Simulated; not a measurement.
# Eu2YSi2, a composed functional: a self-consistent calculation at fixed positions

Program: an electronic-structure code (development build), plane waves with its own PAW datasets. The cell is a known structure type with other elements put in, at an estimated volume. It was generated, and needn't be a real material.

## Input

Lengths are in Å, energies in eV and positions fractional. Keys for the starting density, mixing and convergence are left out.

```yaml
crystal:
  lattice:
    - [0.0, 4.433661, 0.0]
    - [4.433661, 0.0, 0.0]
    - [2.21683, 2.21683, -5.910038]
  atoms:
    - { symbol: Eu, position: [0.75, 0.25, 0.5] }
    - { symbol: Eu, position: [0.25, 0.75, 0.5] }
    - { symbol: "Y", position: [0.0, 0.0, 0.0] }
    - { symbol: Si, position: [0.375, 0.375, 0.25] }
    - { symbol: Si, position: [0.625, 0.625, 0.75] }
kpoints:
  mp_grid: { grid: [4, 4, 3], shift: [0.0, 0.0, 0.0] }
magnetization:
  spin_polarized: false
scf:
  occupations: { method: fermi_dirac }
  lower_state_search: standard
hamiltonian:
  pseudopotentials: { kind: paw }
  xc: { exchange: r2scan, correlation: pbe }
basis:
  ecutwfc: 500
```

## Result

- Free energy: -22681.5915 eV per cell, -4536.3183 eV per atom (its zero depends on the PAW datasets)
- Energy extrapolated to zero smearing: -22681.5215 eV per cell
- Valence electrons: 53
- k-points at the start of the run: 26 (the crystal's symmetry wasn't imposed)
- Spin: not polarised

Electrons near each atom are the smooth valence density's integral over a sphere (radii in Å: Eu 1.40, Y 1.40, Si 1.40). The spheres may overlap, only waves up to 11 Å⁻¹ are summed, and the values aren't ionic charges.

| Atom | Electrons |
|---|---|
| Eu 1 | 15.09 |
| Eu 2 | 15.09 |
| Y 3 | 8.64 |
| Si 4 | 3.55 |
| Si 5 | 3.55 |

Long-wave Fourier components of the smooth valence density, as its integral over the cell times exp(-iG·r), in electrons:

| h k l | d, Å | Re | Im |
|---|---|---|---|
| 0 0 1 | 5.910 | -20.0 | 0.00 |
| 0 1 0 | 4.151 | 3.95 | 0.00 |
| 1 0 0 | 4.151 | 3.98 | 0.00 |
| 0 1 1 | 4.151 | 3.95 | 0.00 |
| 1 0 1 | 4.151 | 3.98 | 0.00 |
| 1 -1 0 | 3.135 | -11.9 | 0.00 |
| 1 1 1 | 3.135 | -11.9 | 0.00 |
| 0 0 2 | 2.955 | 21.5 | 0.00 |
| 0 1 -1 | 2.945 | 6.65 | 0.00 |
| 1 0 -1 | 2.945 | 6.63 | 0.00 |
| 0 1 2 | 2.945 | 6.65 | 0.00 |
| 1 0 2 | 2.945 | 6.63 | 0.00 |
| 1 1 0 | 2.769 | 22.2 | 0.00 |
| 1 -1 1 | 2.769 | 22.2 | 0.00 |

This state isn't known to be the ground state.
